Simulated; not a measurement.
# Cl9Mn3Cs3, a composed functional: a self-consistent calculation at fixed positions

Program: an electronic-structure code (development build), plane waves with its own PAW datasets. The cell matches entry 2106968 of the Crystallography Open Database, at 1.049 times its volume per atom.

## Input

Lengths are in Å, energies in eV and positions fractional. Keys for the starting density, mixing and convergence are left out.

```yaml
crystal:
  lattice:
    - [3.70366981, 2.138313, 9.30743908]
    - [-3.70366981, 2.138313, 9.30743908]
    - [0.0, -4.276626, 9.30743908]
  atoms:
    - { symbol: Cl, position: [0.0069, 0.0069, 0.4887] }
    - { symbol: Cl, position: [0.4887, 0.0069, 0.0069] }
    - { symbol: Cl, position: [0.0069, 0.4887, 0.0069] }
    - { symbol: Cl, position: [0.2179, 0.2179, 0.7355] }
    - { symbol: Cl, position: [0.7355, 0.2179, 0.2179] }
    - { symbol: Cl, position: [0.2179, 0.7355, 0.2179] }
    - { symbol: Mn, position: [0.116, 0.116, 0.116] }
    - { symbol: Mn, position: [0.9998, 0.9998, 0.9998] }
    - { symbol: Cs, position: [0.7184, 0.7184, 0.7184] }
    - { symbol: Cl, position: [0.7869, 0.7869, 0.2543] }
    - { symbol: Cl, position: [0.2543, 0.7869, 0.7869] }
    - { symbol: Cl, position: [0.7869, 0.2543, 0.7869] }
    - { symbol: Cs, position: [0.4968, 0.4968, 0.4968] }
    - { symbol: Mn, position: [0.8841, 0.8841, 0.8841] }
    - { symbol: Cs, position: [0.2817, 0.2817, 0.2817] }
kpoints:
  mp_grid: { grid: [3, 3, 3], shift: [0.0, 0.0, 0.0] }
magnetization:
  spin_polarized: false
scf:
  occupations: { method: fermi_dirac, width: 0.0131 }
  lower_state_search: "off"
hamiltonian:
  pseudopotentials: { kind: paw }
  xc:
    exchange: { pbe: { weight: 1.0, kappa: 0.691, mu: 0.2041 } }
    correlation: pbe
basis:
  ecutwfc: 420
```

## Result

- Free energy: -38326.3602 eV per cell, -2555.0907 eV per atom (its zero depends on the PAW datasets)
- Energy extrapolated to zero smearing: -38326.3473 eV per cell
- Valence electrons: 135
- k-points at the start of the run: 6
- Spin: not polarised

Electrons near each atom are the smooth valence density's integral over a sphere (radii in Å: Cl 1.28, Mn 1.40, Cs 1.40). The spheres may overlap, only waves up to 11 Å⁻¹ are summed, and the values aren't ionic charges.

| Atom | Electrons |
|---|---|
| Cl 1 | 6.18 |
| Cl 2 | 6.18 |
| Cl 3 | 6.18 |
| Cl 4 | 6.15 |
| Cl 5 | 6.15 |
| Cl 6 | 6.15 |
| Mn 7 | 13.95 |
| Mn 8 | 13.97 |
| Cs 9 | 6.67 |
| Cl 10 | 6.16 |
| Cl 11 | 6.16 |
| Cl 12 | 6.16 |
| Cs 13 | 6.67 |
| Mn 14 | 13.90 |
| Cs 15 | 6.67 |

Long-wave Fourier components of the smooth valence density, as its integral over the cell times exp(-iG·r), in electrons:

| h k l | d, Å | Re | Im |
|---|---|---|---|
| 1 1 1 | 9.307 | -2.30 | -0.07 |
| 0 0 1 | 6.252 | 34.8 | -1.20 |
| 0 1 0 | 6.252 | 34.8 | -1.20 |
| 1 0 0 | 6.252 | 34.8 | -1.20 |
| 1 1 0 | 5.829 | 16.9 | 0.17 |
| 0 1 1 | 5.829 | 16.9 | 0.17 |
| 1 0 1 | 5.829 | 16.9 | 0.17 |
| 1 1 2 | 4.723 | -11.1 | 1.99 |
| 1 2 1 | 4.723 | -11.1 | 1.99 |
| 2 1 1 | 4.723 | -11.1 | 1.99 |
| 2 2 2 | 4.654 | 3.83 | 0.20 |
| 2 2 1 | 4.212 | -11.4 | 0.75 |
| 1 2 2 | 4.212 | -11.4 | 0.75 |
| 2 1 2 | 4.212 | -11.4 | 0.75 |

This state isn't known to be the ground state.
